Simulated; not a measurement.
# Se4TiZr, a composed functional: a self-consistent calculation at fixed positions

Program: an electronic-structure code (development build), plane waves with its own PAW datasets. The cell is disordered. It was generated, and needn't be a real material.

## Input

Lengths are in Å, energies in eV and positions fractional. Keys for the starting density, mixing and convergence are left out.

```yaml
crystal:
  lattice:
    - [4.299472, -0.885273, 0.733857]
    - [-0.499243, 5.913573, -0.141227]
    - [0.65006, 0.742757, 6.024428]
  atoms:
    - { symbol: Se, position: [0.947004, 0.870414, 0.707042] }
    - { symbol: Se, position: [0.926542, 0.822787, 0.279626] }
    - { symbol: Ti, position: [0.157818, 0.468155, 0.561925] }
    - { symbol: Se, position: [0.284135, 0.172763, 0.916648] }
    - { symbol: Se, position: [0.320985, 0.693536, 0.945858] }
    - { symbol: Zr, position: [0.711696, 0.285917, 0.223384] }
kpoints:
  mp_grid: { grid: [5, 3, 3], shift: [0.0, 0.5, 0.0] }
magnetization:
  spin_polarized: false
scf:
  occupations: { method: fermi_dirac }
  lower_state_search: "off"
hamiltonian:
  pseudopotentials: { kind: paw }
  xc: { exchange: { rpw86: 0.85, b88: 0.15 }, correlation: lda }
basis:
  ecutwfc: 420
```

## Result

- Free energy: -28953.4158 eV per cell, -4825.5693 eV per atom (its zero depends on the PAW datasets)
- Energy extrapolated to zero smearing: -28953.3017 eV per cell
- Valence electrons: 88
- k-points at the start of the run: 23
- Spin: not polarised

Electrons near each atom are the smooth valence density's integral over a sphere (radii in Å: Se 1.40, Ti 1.40, Zr 1.40). The spheres may overlap, only waves up to 11 Å⁻¹ are summed, and the values aren't ionic charges.

| Atom | Electrons |
|---|---|
| Se 1 | 14.97 |
| Se 2 | 14.99 |
| Ti 3 | 10.50 |
| Se 4 | 15.03 |
| Se 5 | 14.97 |
| Zr 6 | 9.80 |

Long-wave Fourier components of the smooth valence density, as its integral over the cell times exp(-iG·r), in electrons:

| h k l | d, Å | Re | Im |
|---|---|---|---|
| 0 0 1 | 5.839 | 11.4 | 6.03 |
| 0 1 0 | 5.611 | 5.52 | 12.5 |
| 0 1 1 | 4.438 | 2.39 | 0.21 |
| 1 0 0 | 4.099 | 18.3 | -14.0 |
| 1 -1 0 | 3.957 | 12.1 | -7.86 |
| 1 0 1 | 3.906 | 4.07 | -14.8 |
| 0 1 -1 | 3.743 | 7.61 | -5.40 |
| 1 -1 1 | 3.531 | -9.52 | 4.36 |
| 1 -1 -1 | 3.068 | 3.40 | -9.43 |
| 1 0 -1 | 2.986 | -32.8 | -14.2 |
| 1 1 1 | 2.957 | 6.41 | -17.7 |
| 0 0 2 | 2.920 | -5.82 | 7.54 |
| 1 1 0 | 2.902 | 5.28 | 21.7 |
| 0 2 0 | 2.806 | -19.3 | 8.45 |

This state isn't known to be the ground state.
